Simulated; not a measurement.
# Ge6Ta3, r2SCAN: a self-consistent calculation at fixed positions

Program: an electronic-structure code (development build), plane waves with its own PAW datasets. The cell matches entry 1528656 of the Crystallography Open Database, at 0.992 times its volume per atom.

## Input

Lengths are in Å, energies in eV and positions fractional. Keys for the starting density, mixing and convergence are left out.

```yaml
crystal:
  lattice:
    - [2.462296, 4.264819, 0.0]
    - [-2.462296, 4.264819, 0.0]
    - [0.0, 0.0, 6.711727]
  atoms:
    - { symbol: Ge, position: [0.164, 0.164, 0.5] }
    - { symbol: Ge, position: [0.836, 0.328, 0.83333] }
    - { symbol: Ge, position: [0.672, 0.164, 0.16667] }
    - { symbol: Ge, position: [0.836, 0.836, 0.5] }
    - { symbol: Ge, position: [0.164, 0.672, 0.83333] }
    - { symbol: Ge, position: [0.328, 0.836, 0.16667] }
    - { symbol: Ta, position: [0.5, 0.5, 0.5] }
    - { symbol: Ta, position: [0.5, 0.0, 0.83333] }
    - { symbol: Ta, position: [0.0, 0.5, 0.16667] }
kpoints:
  mp_grid: { grid: [4, 4, 3], shift: [0.0, 0.0, 0.0] }
magnetization:
  spin_polarized: false
scf:
  occupations: { method: fermi_dirac, width: 0.0834 }
  lower_state_search: "off"
hamiltonian:
  pseudopotentials: { kind: paw }
  xc: r2scan
basis:
  ecutwfc: 500
```

## Result

- Free energy: -55652.1221 eV per cell, -6183.5691 eV per atom (its zero depends on the PAW datasets)
- Energy extrapolated to zero smearing: -55652.0821 eV per cell
- Valence electrons: 123
- k-points at the start of the run: 8
- Spin: not polarised

Electrons near each atom are the smooth valence density's integral over a sphere (radii in Å: Ge 1.40, Ta 1.40). The spheres may overlap, only waves up to 11 Å⁻¹ are summed, and the values aren't ionic charges.

| Atom | Electrons |
|---|---|
| Ge 1 | 13.27 |
| Ge 2 | 13.27 |
| Ge 3 | 13.27 |
| Ge 4 | 13.27 |
| Ge 5 | 13.27 |
| Ge 6 | 13.27 |
| Ta 7 | 11.27 |
| Ta 8 | 11.27 |
| Ta 9 | 11.27 |

Long-wave Fourier components of the smooth valence density, as its integral over the cell times exp(-iG·r), in electrons:

| h k l | d, Å | Re | Im |
|---|---|---|---|
| 0 1 0 | 4.265 | 3.66 | 0.00 |
| 1 0 0 | 4.265 | 3.66 | 0.00 |
| 1 1 0 | 4.265 | 3.66 | 0.00 |
| 0 1 1 | 3.600 | -2.51 | -4.34 |
| 0 1 -1 | 3.600 | -2.51 | 4.34 |
| 1 0 1 | 3.600 | -2.51 | 4.34 |
| 1 0 -1 | 3.600 | -2.51 | -4.34 |
| 1 1 1 | 3.600 | 5.01 | 0.00 |
| 1 1 -1 | 3.600 | 5.01 | 0.00 |
| 0 1 2 | 2.637 | 3.29 | -5.70 |
| 0 1 -2 | 2.637 | 3.29 | 5.70 |
| 1 0 2 | 2.637 | 3.29 | 5.70 |
| 1 0 -2 | 2.637 | 3.29 | -5.70 |
| 1 1 2 | 2.637 | -6.59 | 0.00 |

This state isn't known to be the ground state.
